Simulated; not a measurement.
# Cl2O2Sn2, a composed functional: a self-consistent calculation at fixed positions

Program: an electronic-structure code (development build), plane waves with its own PAW datasets. The cell is a known structure type with other elements put in, at an estimated volume. It was generated, and needn't be a real material.

## Input

Lengths are in Å, energies in eV and positions fractional. Keys for the starting density, mixing and convergence are left out.

```yaml
crystal:
  lattice:
    - [3.950918, 0.0, 0.0]
    - [0.0, 3.950918, 0.0]
    - [0.0, 0.0, 6.696807]
  atoms:
    - { symbol: Cl, position: [0.0, 0.5, 0.635] }
    - { symbol: Cl, position: [0.5, 0.0, 0.365] }
    - { symbol: O, position: [0.0, 0.0, 0.0] }
    - { symbol: O, position: [0.5, 0.5, 0.0] }
    - { symbol: Sn, position: [0.0, 0.5, 0.18] }
    - { symbol: Sn, position: [0.5, 0.0, 0.82] }
kpoints:
  mp_grid: { grid: [3, 3, 2], shift: [0, 0, 0] }
magnetization:
  spin_polarized: false
scf:
  occupations: { method: cold, width: 0.0311 }
hamiltonian:
  pseudopotentials: { kind: paw }
  xc:
    exchange: pbe
    correlation: pbe
    exx: { coeff: 0.207, omega: 0.313 }
basis:
  ecutwfc: 420
```

## Result

The hybrid ran on the mesh above. Its free energy and density were then corrected to a 5×5×3 mesh, by adding the change that a PBE run showed between the two meshes.

- Free energy: -15349.6767 eV per cell, -2558.2794 eV per atom (its zero depends on the PAW datasets)
- Valence electrons: 54
- k-points at the start of the run: 6
- Spin: not polarised

Electrons near each atom are the smooth valence density's integral over a sphere (radii in Å: Cl 1.28, O 0.95, Sn 1.40). The spheres may overlap, only waves up to 11 Å⁻¹ are summed, and the values aren't ionic charges.

| Atom | Electrons |
|---|---|
| Cl 1 | 6.19 |
| Cl 2 | 6.19 |
| O 3 | 5.61 |
| O 4 | 5.61 |
| Sn 5 | 11.90 |
| Sn 6 | 11.90 |

Long-wave Fourier components of the smooth valence density, as its integral over the cell times exp(-iG·r), in electrons:

| h k l | d, Å | Re | Im |
|---|---|---|---|
| 0 0 1 | 6.697 | 13.6 | 0.00 |
| 0 1 1 | 3.403 | 0.00 | 9.84 |
| 0 1 -1 | 3.403 | 0.00 | -9.84 |
| 1 0 1 | 3.403 | 0.00 | -9.84 |
| 1 0 -1 | 3.403 | 0.00 | 9.84 |
| 0 0 2 | 3.348 | -2.66 | 0.00 |
| 1 1 0 | 2.794 | -12.9 | 0.00 |
| 1 -1 0 | 2.794 | -12.9 | 0.00 |
| 1 1 1 | 2.578 | 5.66 | 0.00 |
| 1 1 -1 | 2.578 | 5.66 | 0.00 |
| 1 -1 1 | 2.578 | 5.66 | 0.00 |
| 1 -1 -1 | 2.578 | 5.66 | 0.00 |
| 0 1 2 | 2.554 | 0.00 | 16.0 |
| 0 1 -2 | 2.554 | 0.00 | -16.0 |

This state isn't known to be the ground state.
